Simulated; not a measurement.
# Ba2F2Zn2Sb2Be, a composed functional: a self-consistent calculation at fixed positions

Program: an electronic-structure code (development build), plane waves with its own PAW datasets. The cell is a crystal's, with a point defect. It was generated, and needn't be a real material.

## Input

Lengths are in Å, energies in eV and positions fractional. Keys for the starting density, mixing and convergence are left out.

```yaml
crystal:
  lattice:
    - [4.60817, 0.033183, 0.015824]
    - [0.033183, 4.669953, 0.014667]
    - [0.034864, 0.032316, 10.082578]
  atoms:
    - { symbol: Ba, position: [0.751497, 0.747911, 0.349834] }
    - { symbol: Ba, position: [0.255823, 0.251316, 0.645266] }
    - { symbol: F, position: [0.251877, 0.749182, 0.50101] }
    - { symbol: F, position: [0.759006, 0.245546, 0.502194] }
    - { symbol: Zn, position: [0.244526, 0.751233, 0.998412] }
    - { symbol: Zn, position: [0.749445, 0.266237, 0.002863] }
    - { symbol: Sb, position: [0.257454, 0.273871, 0.159889] }
    - { symbol: Sb, position: [0.749941, 0.753596, 0.835318] }
    - { symbol: Be, position: [0.796368, 0.856526, 0.026281] }
kpoints:
  mp_grid: { grid: [4, 4, 2], shift: [0.5, 0.5, 0.5] }
magnetization:
  spin_polarized: false
scf:
  occupations: { method: fermi_dirac, width: 0.0283 }
  lower_state_search: "off"
hamiltonian:
  pseudopotentials: { kind: paw }
  xc: { exchange: rpw86, correlation: lda }
total_charge: 1
basis:
  ecutwfc: 420
```

## Result

- Free energy: -33850.0542 eV per cell, -3761.1171 eV per atom (its zero depends on the PAW datasets)
- Energy extrapolated to zero smearing: -33850.0535 eV per cell
- Valence electrons: 89
- k-points at the start of the run: 16
- Spin: not polarised

Electrons near each atom are the smooth valence density's integral over a sphere (radii in Å: Ba 1.40, F 0.96, Zn 1.40, Sb 1.40, Be 1.31). The spheres may overlap, only waves up to 11 Å⁻¹ are summed, and the values aren't ionic charges.

| Atom | Electrons |
|---|---|
| Ba 1 | 7.28 |
| Ba 2 | 7.28 |
| F 3 | 6.69 |
| F 4 | 6.69 |
| Zn 5 | 11.29 |
| Zn 6 | 11.37 |
| Sb 7 | 13.10 |
| Sb 8 | 13.35 |
| Be 9 | 2.60 |

Long-wave Fourier components of the smooth valence density, as its integral over the cell times exp(-iG·r), in electrons:

| h k l | d, Å | Re | Im |
|---|---|---|---|
| 0 0 1 | 10.082 | 15.3 | -0.20 |
| 0 0 2 | 5.041 | 20.5 | -1.34 |
| 0 1 0 | 4.670 | -1.60 | 1.21 |
| 1 0 0 | 4.608 | 0.28 | 1.25 |
| 0 1 1 | 4.247 | -11.5 | 2.40 |
| 0 1 -1 | 4.227 | 9.37 | -0.72 |
| 1 0 1 | 4.202 | -9.89 | 1.13 |
| 1 0 -1 | 4.180 | 10.2 | 0.75 |
| 0 1 2 | 3.437 | -25.8 | 1.22 |
| 0 1 -2 | 3.415 | 26.4 | -1.56 |
| 1 0 2 | 3.413 | -23.9 | 0.48 |
| 1 0 -2 | 3.390 | 25.7 | -0.58 |
| 0 0 3 | 3.361 | -4.76 | -0.75 |
| 1 1 0 | 3.303 | 1.83 | 2.12 |

This state isn't known to be the ground state.
